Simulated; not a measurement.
# Al3C4Mg2, r2SCAN: a self-consistent calculation at fixed positions

Program: an electronic-structure code (development build), plane waves with its own PAW datasets. The cell is a crystal's, with a point defect. It was generated, and needn't be a real material.

## Input

Lengths are in Å, energies in eV and positions fractional. Keys for the starting density, mixing and convergence are left out.

```yaml
crystal:
  lattice:
    - [5.129909, 3.027236, 0.054376]
    - [-1.707413, 3.022808, -0.024139]
    - [3.486284, -0.006757, 5.951099]
  atoms:
    - { symbol: Al, position: [0.483801, 0.197733, 0.37402] }
    - { symbol: Al, position: [0.003672, 0.66692, 0.390235] }
    - { symbol: Al, position: [0.532085, 0.802436, 0.612379] }
    - { symbol: C, position: [0.298762, 0.369296, 0.739138] }
    - { symbol: C, position: [0.807103, 0.844293, 0.749134] }
    - { symbol: C, position: [0.205812, 0.147727, 0.245752] }
    - { symbol: C, position: [0.725468, 0.632559, 0.275745] }
    - { symbol: Mg, position: [0.007588, 0.006862, 0.000725] }
    - { symbol: Mg, position: [0.501686, 0.48666, 0.001315] }
kpoints:
  mp_grid: { grid: [4, 5, 3], shift: [0.0, 0.5, 0.5] }
magnetization:
  spin_polarized: false
scf:
  occupations: { method: fermi_dirac, width: 0.0263 }
  lower_state_search: "off"
hamiltonian:
  pseudopotentials: { kind: paw }
  xc: r2scan
basis:
  ecutwfc: 500
```

## Result

- Free energy: -6475.9176 eV per cell, -719.5464 eV per atom (its zero depends on the PAW datasets)
- Energy extrapolated to zero smearing: -6475.9103 eV per cell
- Valence electrons: 45
- k-points at the start of the run: 31
- Spin: not polarised

Electrons near each atom are the smooth valence density's integral over a sphere (radii in Å: Al 1.40, C 1.06, Mg 1.40). The spheres may overlap, only waves up to 11 Å⁻¹ are summed, and the values aren't ionic charges.

| Atom | Electrons |
|---|---|
| Al 1 | 2.56 |
| Al 2 | 2.68 |
| Al 3 | 2.83 |
| C 4 | 3.59 |
| C 5 | 3.42 |
| C 6 | 3.74 |
| C 7 | 3.83 |
| Mg 8 | 8.90 |
| Mg 9 | 8.92 |

Long-wave Fourier components of the smooth valence density, as its integral over the cell times exp(-iG·r), in electrons:

| h k l | d, Å | Re | Im |
|---|---|---|---|
| 0 0 1 | 5.911 | 12.6 | -1.54 |
| 1 0 1 | 5.358 | 1.14 | -2.11 |
| 1 0 0 | 5.279 | -1.08 | -0.20 |
| 0 1 -1 | 3.343 | 1.43 | -1.85 |
| 0 1 0 | 3.317 | -0.45 | -0.24 |
| 1 0 2 | 3.314 | -1.61 | 0.56 |
| 1 0 -1 | 3.259 | 0.56 | -0.15 |
| 1 1 0 | 3.024 | 7.69 | 0.42 |
| 2 0 1 | 2.977 | 8.67 | -0.40 |
| 1 -1 1 | 2.974 | 9.24 | -0.10 |
| 0 0 2 | 2.955 | 4.83 | 0.56 |
| 1 1 -1 | 2.695 | 20.4 | -0.61 |
| 1 1 1 | 2.689 | 7.63 | 0.29 |
| 1 -1 2 | 2.680 | 7.06 | -0.25 |

This state isn't known to be the ground state.
